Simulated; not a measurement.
# Eu4H8, PBE: a self-consistent calculation at fixed positions

Program: an electronic-structure code (development build), plane waves with its own PAW datasets. The cell is strained, with displaced atoms. It was generated, and needn't be a real material.

## Input

Lengths are in Å, energies in eV and positions fractional. Keys for the starting density, mixing and convergence are left out.

```yaml
crystal:
  lattice:
    - [6.17948, 0.031561, -0.004274]
    - [0.019202, 3.75943, 0.00701]
    - [-0.00493, 0.013288, 7.11064]
  atoms:
    - { symbol: Eu, position: [0.26922, 0.206085, 0.376048] }
    - { symbol: Eu, position: [0.240317, 0.71262, 0.888022] }
    - { symbol: Eu, position: [0.752259, 0.206999, 0.096225] }
    - { symbol: Eu, position: [0.744695, 0.761701, 0.592459] }
    - { symbol: H, position: [0.037665, 0.234161, 0.694054] }
    - { symbol: H, position: [0.458336, 0.703603, 0.200019] }
    - { symbol: H, position: [0.481446, 0.211906, 0.797504] }
    - { symbol: H, position: [0.997506, 0.75507, 0.31632] }
    - { symbol: H, position: [0.12453, 0.221935, 0.10073] }
    - { symbol: H, position: [0.387641, 0.761418, 0.593617] }
    - { symbol: H, position: [0.648267, 0.266006, 0.427889] }
    - { symbol: H, position: [0.870297, 0.74521, 0.922397] }
kpoints:
  mp_grid: { grid: [3, 5, 3], shift: [0.5, 0.5, 0.5] }
magnetization:
  spin_polarized: false
scf:
  occupations: { method: fermi_dirac }
  lower_state_search: "off"
hamiltonian:
  pseudopotentials: { kind: paw }
  xc: pbe
basis:
  ecutwfc: 420
```

## Result

- Free energy: -35172.4277 eV per cell, -2931.0356 eV per atom (its zero depends on the PAW datasets)
- Energy extrapolated to zero smearing: -35170.8254 eV per cell
- Valence electrons: 76
- k-points at the start of the run: 23
- Spin: not polarised

Electrons near each atom are the smooth valence density's integral over a sphere (radii in Å: Eu 1.40, H 0.66). The spheres may overlap, only waves up to 11 Å⁻¹ are summed, and the values aren't ionic charges.

| Atom | Electrons |
|---|---|
| Eu 1 | 14.74 |
| Eu 2 | 14.72 |
| Eu 3 | 14.73 |
| Eu 4 | 14.74 |
| H 5 | 0.60 |
| H 6 | 0.61 |
| H 7 | 0.60 |
| H 8 | 0.61 |
| H 9 | 0.67 |
| H 10 | 0.67 |
| H 11 | 0.67 |
| H 12 | 0.67 |

Long-wave Fourier components of the smooth valence density, as its integral over the cell times exp(-iG·r), in electrons:

| h k l | d, Å | Re | Im |
|---|---|---|---|
| 0 0 1 | 7.111 | 0.38 | -1.10 |
| 1 0 0 | 6.179 | -1.09 | -0.32 |
| 1 0 -1 | 4.667 | 3.55 | -1.99 |
| 1 0 1 | 4.661 | 2.82 | -0.06 |
| 0 1 0 | 3.759 | 4.58 | 0.50 |
| 0 0 2 | 3.555 | 9.36 | 1.32 |
| 0 1 1 | 3.329 | -26.2 | -6.41 |
| 0 1 -1 | 3.318 | 21.8 | 2.29 |
| 1 1 0 | 3.226 | -0.50 | 4.16 |
| 1 -1 0 | 3.197 | 0.02 | 1.65 |
| 2 0 0 | 3.090 | -36.5 | 1.07 |
| 1 0 -2 | 3.083 | -35.6 | 6.67 |
| 1 0 2 | 3.080 | 35.7 | 6.18 |
| 1 1 1 | 2.941 | 25.7 | 6.14 |

This state isn't known to be the ground state.
